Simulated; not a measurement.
# B5Mo2, PBE: a self-consistent calculation at fixed positions

Program: an electronic-structure code (development build), plane waves with its own PAW datasets. The cell is a known structure type with other elements put in, then strained and with its atoms displaced. It was generated, and needn't be a real material.

## Input

Lengths are in Å, energies in eV and positions fractional. Keys for the starting density, mixing and convergence are left out.

```yaml
crystal:
  lattice:
    - [1.465724, 2.605403, 0.116204]
    - [-1.484526, 2.616258, -0.031133]
    - [0.347656, -1.626749, 6.895985]
  atoms:
    - { symbol: B, position: [0.206048, 0.184707, 0.563229] }
    - { symbol: B, position: [0.815894, 0.819214, 0.429747] }
    - { symbol: B, position: [0.326413, 0.34827, 0.002371] }
    - { symbol: B, position: [0.663671, 0.66857, 0.000594] }
    - { symbol: B, position: [0.521041, 0.51465, 0.50172] }
    - { symbol: Mo, position: [0.074779, 0.08066, 0.228998] }
    - { symbol: Mo, position: [0.906799, 0.928752, 0.76505] }
kpoints:
  mp_grid: { grid: [7, 7, 3], shift: [0.0, 0.0, 0.5] }
magnetization:
  spin_polarized: false
scf:
  occupations: { method: fermi_dirac }
  lower_state_search: "off"
hamiltonian:
  pseudopotentials: { kind: paw }
  xc: pbe
basis:
  ecutwfc: 420
```

## Result

- Free energy: -10690.2333 eV per cell, -1527.1762 eV per atom (its zero depends on the PAW datasets)
- Energy extrapolated to zero smearing: -10690.1986 eV per cell
- Valence electrons: 43
- k-points at the start of the run: 74
- Spin: not polarised

Electrons near each atom are the smooth valence density's integral over a sphere (radii in Å: B 1.15, Mo 1.40). The spheres may overlap, only waves up to 11 Å⁻¹ are summed, and the values aren't ionic charges.

| Atom | Electrons |
|---|---|
| B 1 | 3.86 |
| B 2 | 3.83 |
| B 3 | 3.70 |
| B 4 | 3.70 |
| B 5 | 3.81 |
| Mo 6 | 13.47 |
| Mo 7 | 13.40 |

Long-wave Fourier components of the smooth valence density, as the integral over the cell of the density times exp(-iG·r), in electrons:

| h k l | d, Å | Re | Im |
|---|---|---|---|
| 0 0 1 | 6.896 | 0.70 | -0.07 |
| 0 0 2 | 3.448 | -9.96 | -0.66 |
| 1 1 -1 | 2.579 | 10.4 | 0.31 |
| 1 0 0 | 2.563 | 9.71 | 0.71 |
| 1 1 0 | 2.551 | 5.28 | 0.10 |
| 0 1 -1 | 2.538 | 5.34 | -0.33 |
| 0 1 0 | 2.530 | 9.91 | -0.18 |
| 1 0 -1 | 2.420 | 5.74 | 0.26 |
| 1 0 1 | 2.386 | -4.59 | -0.54 |
| 1 1 -2 | 2.299 | -3.62 | -0.17 |
| 0 0 3 | 2.299 | -3.20 | -0.26 |
| 0 1 -2 | 2.257 | -8.32 | 0.56 |
| 1 1 1 | 2.241 | -8.31 | -0.26 |
| 0 1 1 | 2.241 | -3.87 | 0.01 |

This state isn't known to be the ground state.
